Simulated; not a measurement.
# Ca2Ni2Ge2H2, r2SCAN: a self-consistent calculation at fixed positions

Program: an electronic-structure code (development build), plane waves with its own PAW datasets. The cell is a slab in vacuum. It was generated, and needn't be a real material.

## Input

Lengths are in Å, energies in eV and positions fractional. Keys for the starting density, mixing and convergence are left out.

```yaml
crystal:
  lattice:
    - [3.885652, 0.0, 0.0]
    - [-0.022974, -7.683241, 0.0]
    - [0.0, 0.0, 19.09019261]
  atoms:
    - { symbol: Ca, position: [0.273798, 0.830223, 0.45770152] }
    - { symbol: Ca, position: [0.676043, 0.121893, 0.53761179] }
    - { symbol: Ni, position: [0.203323, 0.505324, 0.55018388] }
    - { symbol: Ni, position: [0.749587, 0.476352, 0.44688708] }
    - { symbol: Ge, position: [0.298638, 0.316141, 0.44583764] }
    - { symbol: Ge, position: [0.801581, 0.651595, 0.55287017] }
    - { symbol: H, position: [0.272168, 0.970052, 0.55474519] }
    - { symbol: H, position: [0.723346, 0.985763, 0.44525481] }
kpoints:
  mp_grid: { grid: [5, 3, 1], shift: [0.0, 0.0, 0.0] }
magnetization:
  spin_polarized: false
scf:
  occupations: { method: fermi_dirac }
  lower_state_search: "off"
hamiltonian:
  pseudopotentials: { kind: paw }
  xc: r2scan
efield:
  axis: 3
  dipole_correction: true
basis:
  ecutwfc: 500
```

## Result

- Free energy: -23969.6713 eV per cell, -2996.2089 eV per atom (its zero depends on the PAW datasets)
- Energy extrapolated to zero smearing: -23969.5724 eV per cell
- Valence electrons: 86
- k-points at the start of the run: 8
- Spin: not polarised

Electrons near each atom are the smooth valence density's integral over a sphere (radii in Å: Ca 1.40, Ni 1.38, Ge 1.40, H 0.66). The spheres may overlap, only waves up to 11 Å⁻¹ are summed, and the values aren't ionic charges.

| Atom | Electrons |
|---|---|
| Ca 1 | 8.47 |
| Ca 2 | 8.53 |
| Ni 3 | 17.97 |
| Ni 4 | 17.71 |
| Ge 5 | 13.11 |
| Ge 6 | 13.47 |
| H 7 | 0.69 |
| H 8 | 0.68 |

Long-wave Fourier components of the smooth valence density, as the integral over the cell of the density times exp(-iG·r), in electrons:

| h k l | d, Å | Re | Im |
|---|---|---|---|
| 0 0 1 | 19.090 | -80.9 | -0.70 |
| 0 0 2 | 9.545 | 66.5 | 1.16 |
| 0 1 0 | 7.683 | -34.6 | -1.40 |
| 0 1 1 | 7.128 | 27.0 | 1.17 |
| 0 1 -1 | 7.128 | 37.5 | 1.42 |
| 0 0 3 | 6.363 | -45.9 | -1.23 |
| 0 1 2 | 5.985 | -16.3 | -0.73 |
| 0 1 -2 | 5.985 | -35.2 | -1.26 |
| 0 1 3 | 4.901 | 4.40 | 0.14 |
| 0 1 -3 | 4.901 | 28.3 | 1.01 |
| 0 0 4 | 4.772 | 22.7 | 0.89 |
| 0 1 4 | 4.054 | 6.79 | 0.51 |
| 0 1 -4 | 4.054 | -18.2 | -0.75 |
| 1 0 0 | 3.886 | 0.25 | -0.07 |

This state isn't known to be the ground state. Spin polarisation was switched off, and a magnetic state may lie much lower.
